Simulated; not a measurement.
# S2TlNi2, r2SCAN with spin-orbit coupling: a self-consistent calculation at fixed positions

Program: an electronic-structure code (development build), plane waves with its own PAW datasets. The cell is a known structure type with other elements put in, then strained and with its atoms displaced. It was generated, and needn't be a real material.

## Input

Lengths are in Å, energies in eV and positions fractional. Keys for the starting density, mixing and convergence are left out.

```yaml
crystal:
  lattice:
    - [0.007381, 3.65725, -0.000572]
    - [3.671781, 0.007381, -0.008981]
    - [1.855132, 1.833305, -6.367907]
  atoms:
    - { symbol: S, position: [0.410614, 0.283359, 0.299736] }
    - { symbol: S, position: [0.591611, 0.706431, 0.698057] }
    - { symbol: Tl, position: [0.018188, 0.008412, 0.019456] }
    - { symbol: Ni, position: [0.757683, 0.298319, 0.524123] }
    - { symbol: Ni, position: [0.23062, 0.757743, 0.528286] }
kpoints:
  mp_grid: { grid: [5, 5, 3], shift: [0.5, 0.5, 0.5] }
magnetization:
  noncollinear: true
  spin_orbit: true
scf:
  occupations: { method: fermi_dirac }
hamiltonian:
  pseudopotentials: { kind: paw_fr }
  xc: r2scan
basis:
  ecutwfc: 500
```

## Result

- Free energy: -24925.2609 eV per cell, -4985.0522 eV per atom (its zero depends on the PAW datasets)
- Energy extrapolated to zero smearing: -24925.1950 eV per cell
- Valence electrons: 61
- k-points at the start of the run: 38
- Spin: spinor wavefunctions, with every site's spin moment under 0.01 μB

Electrons near each atom are the smooth valence density's integral over a sphere (radii in Å: S 1.32, Tl 1.40, Ni 1.38). The spheres may overlap, only waves up to 11 Å⁻¹ are summed, and the values aren't ionic charges.

| Atom | Electrons |
|---|---|
| S 1 | 5.52 |
| S 2 | 5.89 |
| Tl 3 | 11.19 |
| Ni 4 | 18.11 |
| Ni 5 | 18.39 |

Long-wave Fourier components of the smooth valence density, as its integral over the cell times exp(-iG·r), in electrons:

| h k l | d, Å | Re | Im |
|---|---|---|---|
| 0 0 1 | 6.363 | -25.2 | 4.12 |
| 0 1 1 | 3.532 | 5.47 | -2.70 |
| 0 1 0 | 3.523 | 2.81 | 0.17 |
| 1 0 1 | 3.515 | 4.12 | -1.58 |
| 1 0 0 | 3.515 | 4.86 | -0.81 |
| 0 0 2 | 3.182 | 28.9 | -10.9 |
| 0 1 2 | 2.783 | 7.22 | -0.40 |
| 1 0 2 | 2.770 | 11.8 | -2.63 |
| 1 0 -1 | 2.769 | 7.30 | -0.52 |
| 0 1 -1 | 2.769 | 14.4 | 0.51 |
| 1 1 1 | 2.596 | -14.1 | 5.92 |
| 1 -1 0 | 2.586 | -16.0 | -5.77 |
| 1 1 2 | 2.407 | 25.0 | -12.9 |
| 1 1 0 | 2.401 | 27.5 | -4.23 |

This state isn't known to be the ground state.
